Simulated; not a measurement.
# PbPt, r2SCAN with spin-orbit coupling: a self-consistent calculation at fixed positions

Program: an electronic-structure code (development build), plane waves with its own PAW datasets. The cell is a known structure type with other elements put in, at an estimated volume. It was generated, and needn't be a real material.

## Input

Lengths are in Å, energies in eV and positions fractional. Keys for the starting density, mixing and convergence are left out.

```yaml
crystal:
  lattice:
    - [0.0, 2.7828, 2.7828]
    - [2.7828, 0.0, 2.7828]
    - [2.7828, 2.7828, 0.0]
  atoms:
    - { symbol: Pb, position: [0.0, 0.0, 0.0] }
    - { symbol: Pt, position: [0.5, 0.5, 0.5] }
kpoints:
  mp_grid: { grid: [6, 6, 6], shift: [0.0, 0.0, 0.0] }
magnetization:
  noncollinear: true
  spin_orbit: true
scf:
  occupations: { method: fermi_dirac }
hamiltonian:
  pseudopotentials: { kind: paw_fr }
  xc: r2scan
basis:
  ecutwfc: 500
```

## Result

- Free energy: -24399.4454 eV per cell, -12199.7227 eV per atom (its zero depends on the PAW datasets)
- Energy extrapolated to zero smearing: -24399.4337 eV per cell
- Valence electrons: 32
- k-points at the start of the run: 16
- Spin: spinor wavefunctions, with every site's spin moment under 0.01 μB

Electrons near each atom are the smooth valence density's integral over a sphere (radii in Å: Pb 1.40, Pt 1.40). The spheres may overlap, only waves up to 11 Å⁻¹ are summed, and the values aren't ionic charges.

| Atom | Electrons |
|---|---|
| Pb 1 | 12.18 |
| Pt 2 | 17.06 |

Long-wave Fourier components of the smooth valence density, as its integral over the cell times exp(-iG·r), in electrons:

| h k l | d, Å | Re | Im |
|---|---|---|---|
| 0 1 0 | 3.213 | -3.58 | 0.00 |
| 1 0 0 | 3.213 | -3.58 | 0.00 |
| 0 0 1 | 3.213 | -3.58 | 0.00 |
| 1 1 1 | 3.213 | -3.58 | 0.00 |
| 0 1 1 | 2.783 | 17.0 | 0.00 |
| 1 0 1 | 2.783 | 17.0 | 0.00 |
| 1 1 0 | 2.783 | 17.0 | 0.00 |
| 0 1 -1 | 1.968 | 10.4 | 0.00 |
| 1 0 -1 | 1.968 | 10.4 | 0.00 |
| 1 1 2 | 1.968 | 10.4 | 0.00 |
| 1 2 1 | 1.968 | 10.4 | 0.00 |
| 1 -1 0 | 1.968 | 10.4 | 0.00 |
| 2 1 1 | 1.968 | 10.4 | 0.00 |
| 0 1 2 | 1.678 | -1.44 | 0.00 |

This state isn't known to be the ground state.
